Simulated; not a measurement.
# S4Na6Au2, r2SCAN: a self-consistent calculation at fixed positions

Program: an electronic-structure code (development build), plane waves with its own PAW datasets. The cell is strained, with displaced atoms. It was generated, and needn't be a real material.

## Input

Lengths are in Å, energies in eV and positions fractional. Keys for the starting density, mixing and convergence are left out.

```yaml
crystal:
  lattice:
    - [3.773104, 2.088337, 5.486708]
    - [-3.8499, 2.212577, 5.490183]
    - [0.069197, -4.37434, 5.51752]
  atoms:
    - { symbol: S, position: [0.134076, 0.148725, 0.125818] }
    - { symbol: S, position: [0.339679, 0.354019, 0.377997] }
    - { symbol: S, position: [0.853022, 0.852479, 0.876253] }
    - { symbol: S, position: [0.6332, 0.640518, 0.644892] }
    - { symbol: Na, position: [0.962383, 0.543955, 0.254307] }
    - { symbol: Na, position: [0.258625, 0.965411, 0.528247] }
    - { symbol: Na, position: [0.523736, 0.256572, 0.956675] }
    - { symbol: Na, position: [0.016741, 0.457986, 0.750042] }
    - { symbol: Na, position: [0.747795, 0.040144, 0.462711] }
    - { symbol: Na, position: [0.471893, 0.756825, 0.029526] }
    - { symbol: Au, position: [0.992467, 0.003786, 0.004577] }
    - { symbol: Au, position: [0.493078, 0.507714, 0.499369] }
kpoints:
  mp_grid: { grid: [3, 3, 3], shift: [0.5, 0.5, 0.5] }
magnetization:
  spin_polarized: false
scf:
  occupations: { method: fermi_dirac }
  lower_state_search: "off"
hamiltonian:
  pseudopotentials: { kind: paw }
  xc: r2scan
basis:
  ecutwfc: 500
```

## Result

- Free energy: -38894.5265 eV per cell, -3241.2105 eV per atom (its zero depends on the PAW datasets)
- Energy extrapolated to zero smearing: -38894.5265 eV per cell
- Valence electrons: 116
- k-points at the start of the run: 14
- Spin: not polarised

Electrons near each atom are the smooth valence density's integral over a sphere (radii in Å: S 1.32, Na 1.40, Au 1.40). The spheres may overlap, only waves up to 11 Å⁻¹ are summed, and the values aren't ionic charges.

| Atom | Electrons |
|---|---|
| S 1 | 5.47 |
| S 2 | 5.39 |
| S 3 | 5.42 |
| S 4 | 5.43 |
| Na 5 | 8.30 |
| Na 6 | 8.28 |
| Na 7 | 8.29 |
| Na 8 | 8.32 |
| Na 9 | 8.27 |
| Na 10 | 8.30 |
| Au 11 | 18.08 |
| Au 12 | 18.00 |

Long-wave Fourier components of the smooth valence density, as the integral over the cell of the density times exp(-iG·r), in electrons:

| h k l | d, Å | Re | Im |
|---|---|---|---|
| 0 1 0 | 6.180 | -0.09 | 0.10 |
| 0 0 1 | 6.084 | 0.12 | 0.13 |
| 1 0 0 | 6.026 | -0.26 | 0.64 |
| 1 1 1 | 5.498 | 1.10 | 0.01 |
| 1 0 1 | 5.198 | 19.8 | 0.28 |
| 0 1 1 | 5.112 | 21.2 | -1.69 |
| 1 1 0 | 5.093 | 17.3 | -1.13 |
| 0 1 -1 | 3.831 | 22.7 | 0.88 |
| 1 -1 0 | 3.810 | 23.3 | 2.05 |
| 1 0 -1 | 3.724 | 23.3 | 3.37 |
| 1 2 1 | 3.503 | 19.4 | -2.04 |
| 1 1 2 | 3.499 | 20.3 | -0.14 |
| 2 1 1 | 3.471 | 25.7 | -0.61 |
| 1 -1 1 | 3.274 | 2.05 | -0.56 |

This state isn't known to be the ground state.
